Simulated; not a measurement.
# O8P2In2, a composed functional: a self-consistent calculation at fixed positions

Program: an electronic-structure code (development build), plane waves with its own PAW datasets. The cell is strained, with displaced atoms. It was generated, and needn't be a real material.

## Input

Lengths are in Å, energies in eV and positions fractional. Keys for the starting density, mixing and convergence are left out.

```yaml
crystal:
  lattice:
    - [2.684999, 3.975452, 0.000148]
    - [2.683772, -3.974622, 0.007801]
    - [-0.010134, 0.006597, -6.853466]
  atoms:
    - { symbol: O, position: [0.734843, 0.771406, 0.751084] }
    - { symbol: O, position: [0.254637, 0.210421, 0.253116] }
    - { symbol: O, position: [0.771002, 0.703705, 0.246273] }
    - { symbol: O, position: [0.242063, 0.285498, 0.764576] }
    - { symbol: P, position: [0.355478, 0.6312, 0.764431] }
    - { symbol: P, position: [0.637411, 0.365181, 0.239595] }
    - { symbol: In, position: [0.984633, 0.988541, 0.005328] }
    - { symbol: In, position: [0.001565, 0.997406, 0.508613] }
    - { symbol: O, position: [0.255178, 0.76316, 0.943297] }
    - { symbol: O, position: [0.741175, 0.25176, 0.442338] }
    - { symbol: O, position: [0.740292, 0.239144, 0.06379] }
    - { symbol: O, position: [0.262433, 0.738668, 0.564295] }
kpoints:
  mp_grid: { grid: [4, 4, 3], shift: [0.5, 0.5, 0.0] }
magnetization:
  spin_polarized: false
scf:
  occupations: { method: fermi_dirac }
  lower_state_search: "off"
hamiltonian:
  pseudopotentials: { kind: paw }
  xc: { exchange: r2scan, correlation: pbe }
basis:
  ecutwfc: 500
```

## Result

- Free energy: -17295.8638 eV per cell, -1441.3220 eV per atom (its zero depends on the PAW datasets)
- Energy extrapolated to zero smearing: -17295.8638 eV per cell
- Valence electrons: 84
- k-points at the start of the run: 24
- Spin: not polarised

Electrons near each atom are the smooth valence density's integral over a sphere (radii in Å: O 0.95, P 1.39, In 1.40). The spheres may overlap, only waves up to 11 Å⁻¹ are summed, and the values aren't ionic charges.

| Atom | Electrons |
|---|---|
| O 1 | 5.86 |
| O 2 | 5.84 |
| O 3 | 6.00 |
| O 4 | 5.96 |
| P 5 | 8.82 |
| P 6 | 8.86 |
| In 7 | 11.71 |
| In 8 | 11.46 |
| O 9 | 5.98 |
| O 10 | 5.85 |
| O 11 | 6.01 |
| O 12 | 5.89 |

Long-wave Fourier components of the smooth valence density, as the integral over the cell of the density times exp(-iG·r), in electrons:

| h k l | d, Å | Re | Im |
|---|---|---|---|
| 0 0 1 | 6.853 | 1.14 | 0.19 |
| 1 0 0 | 4.450 | 14.8 | 0.69 |
| 0 1 0 | 4.449 | 15.2 | 0.78 |
| 1 -1 0 | 3.975 | 16.0 | -0.79 |
| 0 1 -1 | 3.737 | 11.6 | 0.69 |
| 1 0 -1 | 3.735 | -10.8 | 0.97 |
| 1 0 1 | 3.730 | 10.8 | -0.01 |
| 0 1 1 | 3.725 | -10.1 | 0.29 |
| 1 -1 1 | 3.441 | -9.24 | 0.47 |
| 1 -1 -1 | 3.436 | 10.0 | -0.48 |
| 0 0 2 | 3.427 | 7.42 | -1.04 |
| 0 1 -2 | 2.719 | 15.1 | 1.63 |
| 1 0 -2 | 2.717 | 12.9 | 1.63 |
| 1 0 2 | 2.713 | 15.6 | -0.47 |

This state isn't known to be the ground state.
